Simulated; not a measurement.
# AuDy2Si4In6, a composed functional: a self-consistent calculation at fixed positions

Program: an electronic-structure code (development build), plane waves with its own PAW datasets. The cell is a known structure type with other elements put in, at an estimated volume. It was generated, and needn't be a real material.

## Input

Lengths are in Å, energies in eV and positions fractional. Keys for the starting density, mixing and convergence are left out.

```yaml
crystal:
  lattice:
    - [4.628684, 0.0, 0.0]
    - [-2.314342, 4.008566, 0.0]
    - [-2.314342, 1.336189, 18.517244]
  atoms:
    - { symbol: Au, position: [0.0, 0.0, 0.0] }
    - { symbol: Dy, position: [0.43427, 0.56573, 0.30291] }
    - { symbol: Dy, position: [0.56573, 0.43427, 0.69709] }
    - { symbol: Si, position: [0.135, 0.865, 0.405] }
    - { symbol: Si, position: [0.865, 0.135, 0.595] }
    - { symbol: Si, position: [0.73423, 0.26577, 0.20259] }
    - { symbol: Si, position: [0.26577, 0.73423, 0.79741] }
    - { symbol: In, position: [0.68283, 0.31717, 0.04839] }
    - { symbol: In, position: [0.31717, 0.68283, 0.95161] }
    - { symbol: In, position: [0.0517, 0.9483, 0.1551] }
    - { symbol: In, position: [0.9483, 0.0517, 0.8449] }
    - { symbol: In, position: [0.81459, 0.18541, 0.44367] }
    - { symbol: In, position: [0.18541, 0.81459, 0.55633] }
kpoints:
  mp_grid: { grid: [5, 5, 1], shift: [0.0, 0.0, 0.5] }
magnetization:
  spin_polarized: false
scf:
  occupations: { method: fermi_dirac }
  lower_state_search: standard
hamiltonian:
  pseudopotentials: { kind: paw }
  xc: { exchange: r2scan, correlation: pbe }
basis:
  ecutwfc: 500
```

## Result

- Free energy: -70613.6178 eV per cell, -5431.8168 eV per atom (its zero depends on the PAW datasets)
- Energy extrapolated to zero smearing: -70613.2505 eV per cell
- Valence electrons: 153
- k-points at the start of the run: 9
- Spin: not polarised

Electrons near each atom are the smooth valence density's integral over a sphere (radii in Å: Au 1.40, Dy 1.40, Si 1.40, In 1.40). The spheres may overlap, only waves up to 11 Å⁻¹ are summed, and the values aren't ionic charges.

| Atom | Electrons |
|---|---|
| Au 1 | 18.00 |
| Dy 2 | 17.65 |
| Dy 3 | 17.65 |
| Si 4 | 3.21 |
| Si 5 | 3.21 |
| Si 6 | 3.16 |
| Si 7 | 3.16 |
| In 8 | 11.43 |
| In 9 | 11.43 |
| In 10 | 11.38 |
| In 11 | 11.38 |
| In 12 | 11.41 |
| In 13 | 11.41 |

Long-wave Fourier components of the smooth valence density, as its integral over the cell times exp(-iG·r), in electrons:

| h k l | d, Å | Re | Im |
|---|---|---|---|
| 0 0 1 | 18.517 | 16.5 | 0.00 |
| 0 0 2 | 9.259 | 14.6 | 0.00 |
| 0 0 3 | 6.172 | 23.7 | 0.00 |
| 0 0 4 | 4.629 | 16.7 | 0.00 |
| 0 1 0 | 3.998 | 6.79 | 0.00 |
| 1 0 0 | 3.998 | 6.79 | 0.00 |
| 1 -1 -1 | 3.998 | 6.76 | 0.00 |
| 0 1 1 | 3.967 | 19.7 | 0.00 |
| 1 0 -1 | 3.967 | 19.7 | 0.00 |
| 1 -1 0 | 3.967 | 19.6 | 0.00 |
| 0 1 -1 | 3.851 | 13.3 | 0.00 |
| 1 0 1 | 3.851 | 13.3 | 0.00 |
| 1 -1 -2 | 3.851 | 13.3 | 0.00 |
| 0 1 2 | 3.771 | 23.8 | 0.00 |

This state isn't known to be the ground state.
